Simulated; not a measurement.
# Rb4, PBE: a self-consistent calculation at fixed positions

Program: an electronic-structure code (development build), plane waves with its own PAW datasets. The cell is strained, with displaced atoms. It was generated, and needn't be a real material.

## Input

Lengths are in Å, energies in eV and positions fractional. Keys for the starting density, mixing and convergence are left out.

```yaml
crystal:
  lattice:
    - [-2.790537, 2.79199, 8.377409]
    - [5.576989, -0.005671, 5.585468]
    - [-0.003314, 5.587735, -0.002357]
  atoms:
    - { symbol: Rb, position: [0.007553, 0.993705, 0.025989] }
    - { symbol: Rb, position: [0.994106, 0.499625, 0.52444] }
    - { symbol: Rb, position: [0.483017, 0.268907, 0.767206] }
    - { symbol: Rb, position: [0.515008, 0.731452, 0.228053] }
kpoints:
  mp_grid: { grid: [3, 3, 4], shift: [0.5, 0.0, 0.0] }
magnetization:
  spin_polarized: false
scf:
  occupations: { method: fermi_dirac }
  lower_state_search: "off"
hamiltonian:
  pseudopotentials: { kind: paw }
  xc: pbe
basis:
  ecutwfc: 420
```

## Result

- Free energy: -13069.4553 eV per cell, -3267.3638 eV per atom (its zero depends on the PAW datasets)
- Energy extrapolated to zero smearing: -13069.4024 eV per cell
- Valence electrons: 36
- k-points at the start of the run: 19
- Spin: not polarised

Electrons near each atom are the smooth valence density's integral over a sphere (radii in Å: Rb 1.40). The spheres may overlap, only waves up to 11 Å⁻¹ are summed, and the values aren't ionic charges.

| Atom | Electrons |
|---|---|
| Rb 1 | 7.43 |
| Rb 2 | 7.43 |
| Rb 3 | 7.43 |
| Rb 4 | 7.43 |

Long-wave Fourier components of the smooth valence density, as its integral over the cell times exp(-iG·r), in electrons:

| h k l | d, Å | Re | Im |
|---|---|---|---|
| 1 0 0 | 7.894 | 0.07 | -0.18 |
| 1 1 0 | 7.064 | 0.27 | -0.35 |
| 0 1 0 | 7.056 | -1.76 | 0.28 |
| 1 0 1 | 5.268 | -0.39 | -0.62 |
| 0 0 1 | 5.267 | 1.61 | -0.04 |
| 0 1 -1 | 4.564 | -0.20 | 2.34 |
| 1 1 1 | 4.558 | -0.01 | -1.95 |
| 2 1 0 | 4.382 | 0.99 | -0.76 |
| 1 -1 0 | 4.375 | 2.52 | -0.69 |
| 1 1 -1 | 3.952 | 21.6 | 1.79 |
| 1 -1 1 | 3.950 | 21.6 | -1.76 |
| 2 1 1 | 3.949 | 21.7 | -1.32 |
| 2 0 0 | 3.947 | 21.6 | 0.02 |
| 1 2 0 | 3.946 | 21.7 | 0.44 |

This state isn't known to be the ground state.
